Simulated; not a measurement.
# O6NdNbBa2, PBEsol: a self-consistent calculation at fixed positions

Program: an electronic-structure code (development build), plane waves with its own PAW datasets. The cell is strained, with displaced atoms. It was generated, and needn't be a real material.

## Input

Lengths are in Å, energies in eV and positions fractional. Keys for the starting density, mixing and convergence are left out.

```yaml
crystal:
  lattice:
    - [2.8488, 3.206173, 4.252197]
    - [2.840737, -2.926333, 4.059797]
    - [3.160274, 2.934441, -4.267502]
  atoms:
    - { symbol: O, position: [0.310227, 0.942185, 0.184979] }
    - { symbol: O, position: [0.246524, 0.517466, 0.800498] }
    - { symbol: O, position: [0.693606, 0.075392, 0.819325] }
    - { symbol: O, position: [0.747846, 0.508374, 0.214253] }
    - { symbol: Nd, position: [0.982185, 0.522364, 0.505575] }
    - { symbol: O, position: [0.273125, 0.556792, 0.273284] }
    - { symbol: O, position: [0.71364, 0.469902, 0.738663] }
    - { symbol: Nb, position: [0.510338, 0.508753, 0.003807] }
    - { symbol: Ba, position: [0.756115, 0.005502, 0.255915] }
    - { symbol: Ba, position: [0.248267, 0.005193, 0.751076] }
kpoints:
  mp_grid: { grid: [4, 4, 4], shift: [0.5, 0.5, 0.5] }
magnetization:
  spin_polarized: false
scf:
  occupations: { method: fermi_dirac, width: 0.0139 }
  lower_state_search: "off"
hamiltonian:
  pseudopotentials: { kind: paw }
  xc: pbesol
basis:
  ecutwfc: 420
```

## Result

- Free energy: -26833.5939 eV per cell, -2683.3594 eV per atom (its zero depends on the PAW datasets)
- Energy extrapolated to zero smearing: -26833.5778 eV per cell
- Valence electrons: 83
- k-points at the start of the run: 32
- Spin: not polarised

Electrons near each atom are the smooth valence density's integral over a sphere (radii in Å: O 0.95, Nd 1.40, Nb 1.40, Ba 1.40). The spheres may overlap, only waves up to 11 Å⁻¹ are summed, and the values aren't ionic charges.

| Atom | Electrons |
|---|---|
| O 1 | 5.73 |
| O 2 | 5.66 |
| O 3 | 5.75 |
| O 4 | 5.73 |
| Nd 5 | 11.64 |
| O 6 | 5.67 |
| O 7 | 5.74 |
| Nb 8 | 12.81 |
| Ba 9 | 7.36 |
| Ba 10 | 7.36 |

Long-wave Fourier components of the smooth valence density, as its integral over the cell times exp(-iG·r), in electrons:

| h k l | d, Å | Re | Im |
|---|---|---|---|
| 1 0 0 | 5.123 | -5.30 | 1.65 |
| 0 0 1 | 5.067 | 5.71 | -0.03 |
| 0 1 -1 | 4.824 | -4.19 | -0.56 |
| 1 1 0 | 4.738 | 5.54 | -1.07 |
| 1 0 1 | 4.295 | -17.5 | -0.38 |
| 0 1 0 | 4.269 | -18.0 | 2.62 |
| 1 1 -1 | 4.245 | 17.1 | -1.18 |
| 1 0 -1 | 3.164 | -14.5 | -0.63 |
| 1 -1 1 | 3.062 | 12.1 | 1.31 |
| 0 1 -2 | 3.029 | -11.6 | 0.70 |
| 2 1 0 | 3.009 | -12.3 | 1.38 |
| 1 1 1 | 2.995 | 10.8 | -0.85 |
| 1 2 -1 | 2.877 | -11.5 | 1.42 |
| 1 -1 0 | 2.659 | -6.42 | -1.86 |

This state isn't known to be the ground state.
